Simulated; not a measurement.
# W2Sn2B2, PBE0: a self-consistent calculation at fixed positions

Program: an electronic-structure code (development build), plane waves with its own PAW datasets. The cell is a known structure type with other elements put in, then strained and with its atoms displaced. It was generated, and needn't be a real material.

## Input

Lengths are in Å, energies in eV and positions fractional. Keys for the starting density, mixing and convergence are left out.

```yaml
crystal:
  lattice:
    - [3.48664, -0.014374, 0.00367]
    - [1.774537, -7.548677, 0.094316]
    - [-0.003556, 0.041259, -3.413161]
  atoms:
    - { symbol: W, position: [0.895386, 0.19013, 0.787579] }
    - { symbol: W, position: [0.098648, 0.812474, 0.224116] }
    - { symbol: Sn, position: [0.33417, 0.388643, 0.236403] }
    - { symbol: Sn, position: [0.679993, 0.616502, 0.73898] }
    - { symbol: B, position: [0.467059, 0.05648, 0.255284] }
    - { symbol: B, position: [0.527291, 0.929982, 0.752528] }
kpoints:
  mp_grid: { grid: [3, 2, 3], shift: [0, 0, 0] }
magnetization:
  spin_polarized: false
scf:
  occupations: { method: fermi_dirac }
hamiltonian:
  pseudopotentials: { kind: paw }
  xc: pbe0
basis:
  ecutwfc: 420
```

## Result

The hybrid ran on the mesh above. Its free energy and density were then corrected to a 5×3×5 mesh, by adding the change that a PBE run showed between the two meshes.

- Free energy: -33129.6117 eV per cell, -5521.6019 eV per atom (its zero depends on the PAW datasets)
- Valence electrons: 62
- k-points at the start of the run: 10
- Spin: not polarised

Electrons near each atom are the smooth valence density's integral over a sphere (radii in Å: W 1.40, Sn 1.40, B 1.15). The spheres may overlap, only waves up to 11 Å⁻¹ are summed, and the values aren't ionic charges.

| Atom | Electrons |
|---|---|
| W 1 | 12.29 |
| W 2 | 12.34 |
| Sn 3 | 12.54 |
| Sn 4 | 12.57 |
| B 5 | 2.75 |
| B 6 | 2.79 |

Long-wave Fourier components of the smooth valence density, as its integral over the cell times exp(-iG·r), in electrons:

| h k l | d, Å | Re | Im |
|---|---|---|---|
| 0 1 0 | 7.540 | -4.84 | 0.43 |
| 0 2 0 | 3.770 | -7.94 | 0.35 |
| 0 0 1 | 3.412 | 3.51 | -0.12 |
| 1 1 0 | 3.403 | 7.07 | 0.22 |
| 1 0 0 | 3.391 | 1.89 | 0.57 |
| 0 1 -1 | 3.138 | -0.72 | -1.33 |
| 0 1 1 | 3.081 | 2.59 | -1.38 |
| 1 2 0 | 2.876 | 8.40 | -1.20 |
| 1 -1 0 | 2.854 | 8.97 | -0.48 |
| 0 2 -1 | 2.561 | -22.2 | 1.49 |
| 0 3 0 | 2.513 | -2.17 | 0.00 |
| 0 2 1 | 2.500 | 18.2 | 0.22 |
| 1 1 -1 | 2.419 | -16.7 | 1.58 |
| 1 0 1 | 2.410 | -16.5 | -0.32 |

This state isn't known to be the ground state.
